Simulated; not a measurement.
# Y3Ga3Mg3, r2SCAN: a self-consistent calculation at fixed positions

Program: an electronic-structure code (development build), plane waves with its own PAW datasets. The cell is a slab in vacuum. It was generated, and needn't be a real material.

## Input

Lengths are in Å, energies in eV and positions fractional. Keys for the starting density, mixing and convergence are left out.

```yaml
crystal:
  lattice:
    - [7.595588, 0.0, 0.0]
    - [3.895511, -7.413207, 0.0]
    - [0.0, 0.0, 19.90959904]
  atoms:
    - { symbol: "Y", position: [0.582966, 0.405365, 0.42692974] }
    - { symbol: "Y", position: [0.515713, 0.794339, 0.52818735] }
    - { symbol: "Y", position: [0.052249, 0.490894, 0.44669572] }
    - { symbol: Ga, position: [0.425289, 0.156982, 0.50987142] }
    - { symbol: Ga, position: [0.828933, 0.406838, 0.56972442] }
    - { symbol: Ga, position: [0.088144, 0.79889, 0.53980458] }
    - { symbol: Mg, position: [0.437232, 0.435034, 0.57307026] }
    - { symbol: Mg, position: [0.783031, 0.933011, 0.44442918] }
    - { symbol: Mg, position: [0.075742, 0.104339, 0.48943474] }
kpoints:
  mp_grid: { grid: [3, 3, 1], shift: [0.5, 0.5, 0.0] }
magnetization:
  spin_polarized: false
scf:
  occupations: { method: fermi_dirac, width: 0.1004 }
  lower_state_search: "off"
hamiltonian:
  pseudopotentials: { kind: paw }
  xc: r2scan
efield:
  axis: 3
  dipole_correction: true
basis:
  ecutwfc: 500
```

## Result

- Free energy: -28723.7293 eV per cell, -3191.5255 eV per atom (its zero depends on the PAW datasets)
- Energy extrapolated to zero smearing: -28723.5708 eV per cell
- Valence electrons: 102
- k-points at the start of the run: 5
- Spin: not polarised

Electrons near each atom are the smooth valence density's integral over a sphere (radii in Å: Y 1.40, Ga 1.40, Mg 1.40). The spheres may overlap, only waves up to 11 Å⁻¹ are summed, and the values aren't ionic charges.

| Atom | Electrons |
|---|---|
| Y 1 | 8.70 |
| Y 2 | 8.75 |
| Y 3 | 8.70 |
| Ga 4 | 12.01 |
| Ga 5 | 11.76 |
| Ga 6 | 11.80 |
| Mg 7 | 8.81 |
| Mg 8 | 8.82 |
| Mg 9 | 8.87 |

Long-wave Fourier components of the smooth valence density, as its integral over the cell times exp(-iG·r), in electrons:

| h k l | d, Å | Re | Im |
|---|---|---|---|
| 0 0 1 | 19.910 | -95.4 | 3.44 |
| 0 0 2 | 9.955 | 77.6 | -6.61 |
| 0 1 0 | 7.413 | -6.74 | -7.46 |
| 0 1 1 | 6.947 | 3.46 | 3.27 |
| 0 1 -1 | 6.947 | 5.03 | 9.95 |
| 1 1 0 | 6.796 | 4.85 | 3.55 |
| 1 0 0 | 6.724 | -1.41 | 2.49 |
| 0 0 3 | 6.636 | -53.6 | 9.08 |
| 1 1 1 | 6.432 | 1.26 | 0.34 |
| 1 1 -1 | 6.432 | -8.42 | -6.82 |
| 1 0 1 | 6.370 | 3.53 | -2.56 |
| 1 0 -1 | 6.370 | -1.47 | 0.17 |
| 0 1 2 | 5.946 | 4.09 | 1.53 |
| 0 1 -2 | 5.946 | 0.74 | -10.3 |

This state isn't known to be the ground state.
